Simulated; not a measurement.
# K2OsCl6, r2SCAN: a self-consistent calculation at fixed positions

Program: an electronic-structure code (development build), plane waves with its own PAW datasets. The cell is disordered. It was generated, and needn't be a real material.

## Input

Lengths are in Å, energies in eV and positions fractional. Keys for the starting density, mixing and convergence are left out.

```yaml
crystal:
  lattice:
    - [6.534236, -0.814348, -0.826827]
    - [0.870932, 6.719047, 0.133385]
    - [0.071853, 1.372949, 5.730318]
  atoms:
    - { symbol: K, position: [0.422981, 0.470519, 0.795003] }
    - { symbol: K, position: [0.048205, 0.30936, 0.269492] }
    - { symbol: Os, position: [0.816936, 0.118248, 0.788637] }
    - { symbol: Cl, position: [0.46827, 0.970056, 0.00398] }
    - { symbol: Cl, position: [0.091308, 0.852275, 0.670704] }
    - { symbol: Cl, position: [0.140268, 0.794696, 0.12669] }
    - { symbol: Cl, position: [0.759142, 0.916926, 0.370314] }
    - { symbol: Cl, position: [0.86927, 0.550265, 0.619443] }
    - { symbol: Cl, position: [0.386534, 0.92952, 0.43072] }
kpoints:
  mp_grid: { grid: [3, 3, 3], shift: [0.0, 0.0, 0.0] }
magnetization:
  spin_polarized: false
scf:
  occupations: { method: tetrahedron }
  lower_state_search: "off"
hamiltonian:
  pseudopotentials: { kind: paw }
  xc: r2scan
basis:
  ecutwfc: 500
```

## Result

- Free energy: -20980.6587 eV per cell, -2331.1843 eV per atom (its zero depends on the PAW datasets)
- Valence electrons: 76
- k-points at the start of the run: 14
- Spin: not polarised

Electrons near each atom are the smooth valence density's integral over a sphere (radii in Å: K 1.40, Os 1.40, Cl 1.28). The spheres may overlap, only waves up to 11 Å⁻¹ are summed, and the values aren't ionic charges.

| Atom | Electrons |
|---|---|
| K 1 | 7.79 |
| K 2 | 7.81 |
| Os 3 | 14.16 |
| Cl 4 | 6.13 |
| Cl 5 | 6.13 |
| Cl 6 | 6.16 |
| Cl 7 | 6.12 |
| Cl 8 | 6.15 |
| Cl 9 | 6.13 |

Long-wave Fourier components of the smooth valence density, as the integral over the cell of the density times exp(-iG·r), in electrons:

| h k l | d, Å | Re | Im |
|---|---|---|---|
| 1 0 0 | 6.568 | 9.17 | 4.42 |
| 0 1 0 | 6.553 | 16.4 | 1.48 |
| 0 0 1 | 5.645 | -2.04 | 10.9 |
| 0 1 1 | 4.944 | 6.74 | -6.53 |
| 1 1 0 | 4.732 | 8.24 | 3.01 |
| 1 0 -1 | 4.620 | 5.33 | -2.00 |
| 1 -1 0 | 4.552 | -10.5 | 8.72 |
| 1 -1 -1 | 4.146 | -2.78 | -0.10 |
| 1 0 1 | 4.007 | -14.6 | -5.33 |
| 0 1 -1 | 3.823 | -2.91 | -1.63 |
| 1 1 1 | 3.780 | -2.89 | 22.4 |
| 1 1 -1 | 3.490 | 15.5 | -13.4 |
| 2 0 0 | 3.284 | 1.92 | 11.0 |
| 0 2 0 | 3.277 | 8.71 | 6.74 |

This state isn't known to be the ground state.
